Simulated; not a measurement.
# Si6Ag6Sr3, BLYP: a self-consistent calculation at fixed positions

Program: an electronic-structure code (development build), plane waves with its own PAW datasets. The cell is a slab in vacuum. It was generated, and needn't be a real material.

## Input

Lengths are in Å, energies in eV and positions fractional. Keys for the starting density, mixing and convergence are left out.

```yaml
crystal:
  lattice:
    - [4.420285, 0.0, 0.0]
    - [2.268912, -5.660394, 0.0]
    - [0.0, 0.0, 22.116605]
  atoms:
    - { symbol: Si, position: [0.311152, 0.282839, 0.051289] }
    - { symbol: Si, position: [0.225151, 0.525095, 0.225591] }
    - { symbol: Si, position: [0.11711, 0.842955, 0.407533] }
    - { symbol: Si, position: [0.541229, 0.937253, 0.072184] }
    - { symbol: Si, position: [0.45246, 0.191191, 0.264671] }
    - { symbol: Si, position: [0.271533, 0.494154, 0.443559] }
    - { symbol: Ag, position: [0.738848, 0.538734, 0.027523] }
    - { symbol: Ag, position: [0.594777, 0.770071, 0.205795] }
    - { symbol: Ag, position: [0.556148, 0.103486, 0.386644] }
    - { symbol: Ag, position: [0.217672, 0.651016, 0.124288] }
    - { symbol: Ag, position: [0.935236, 0.963437, 0.288693] }
    - { symbol: Ag, position: [0.911231, 0.237846, 0.471159] }
    - { symbol: Sr, position: [0.834539, 0.247723, 0.145742] }
    - { symbol: Sr, position: [0.798901, 0.48195, 0.319803] }
    - { symbol: Sr, position: [0.588578, 0.808281, 0.532027] }
kpoints:
  mp_grid: { grid: [5, 3, 1], shift: [0.0, 0.5, 0.0] }
magnetization:
  spin_polarized: false
scf:
  occupations: { method: fermi_dirac }
  lower_state_search: "off"
hamiltonian:
  pseudopotentials: { kind: paw }
  xc: blyp
basis:
  ecutwfc: 420
```

## Result

- Free energy: -60138.5331 eV per cell, -4009.2355 eV per atom (its zero depends on the PAW datasets)
- Energy extrapolated to zero smearing: -60138.4464 eV per cell
- Valence electrons: 168
- k-points at the start of the run: 8
- Spin: not polarised

Electrons near each atom are the smooth valence density's integral over a sphere (radii in Å: Si 1.40, Ag 1.40, Sr 1.40). The spheres may overlap, only waves up to 11 Å⁻¹ are summed, and the values aren't ionic charges.

| Atom | Electrons |
|---|---|
| Si 1 | 3.57 |
| Si 2 | 3.78 |
| Si 3 | 3.51 |
| Si 4 | 3.50 |
| Si 5 | 3.97 |
| Si 6 | 3.44 |
| Ag 7 | 18.10 |
| Ag 8 | 18.19 |
| Ag 9 | 18.25 |
| Ag 10 | 18.24 |
| Ag 11 | 18.37 |
| Ag 12 | 18.10 |
| Sr 13 | 8.16 |
| Sr 14 | 8.17 |
| Sr 15 | 7.95 |

Long-wave Fourier components of the smooth valence density, as its integral over the cell times exp(-iG·r), in electrons:

| h k l | d, Å | Re | Im |
|---|---|---|---|
| 0 0 1 | 22.117 | -7.44 | -97.6 |
| 0 0 2 | 11.058 | 8.06 | -6.07 |
| 0 0 3 | 7.372 | -9.67 | -22.7 |
| 0 1 0 | 5.660 | 1.20 | 7.81 |
| 0 0 4 | 5.529 | 10.5 | -2.87 |
| 0 1 1 | 5.484 | -23.2 | 18.1 |
| 0 1 -1 | 5.484 | -44.7 | 35.7 |
| 0 1 2 | 5.039 | 11.3 | 6.82 |
| 0 1 -2 | 5.039 | -50.1 | -46.6 |
| 0 1 3 | 4.490 | -19.3 | 5.37 |
| 0 1 -3 | 4.490 | 23.2 | -20.5 |
| 0 0 5 | 4.423 | -4.20 | -9.77 |
| 1 1 0 | 4.132 | 7.19 | -11.3 |
| 1 0 0 | 4.103 | -1.28 | 34.9 |

This state isn't known to be the ground state.
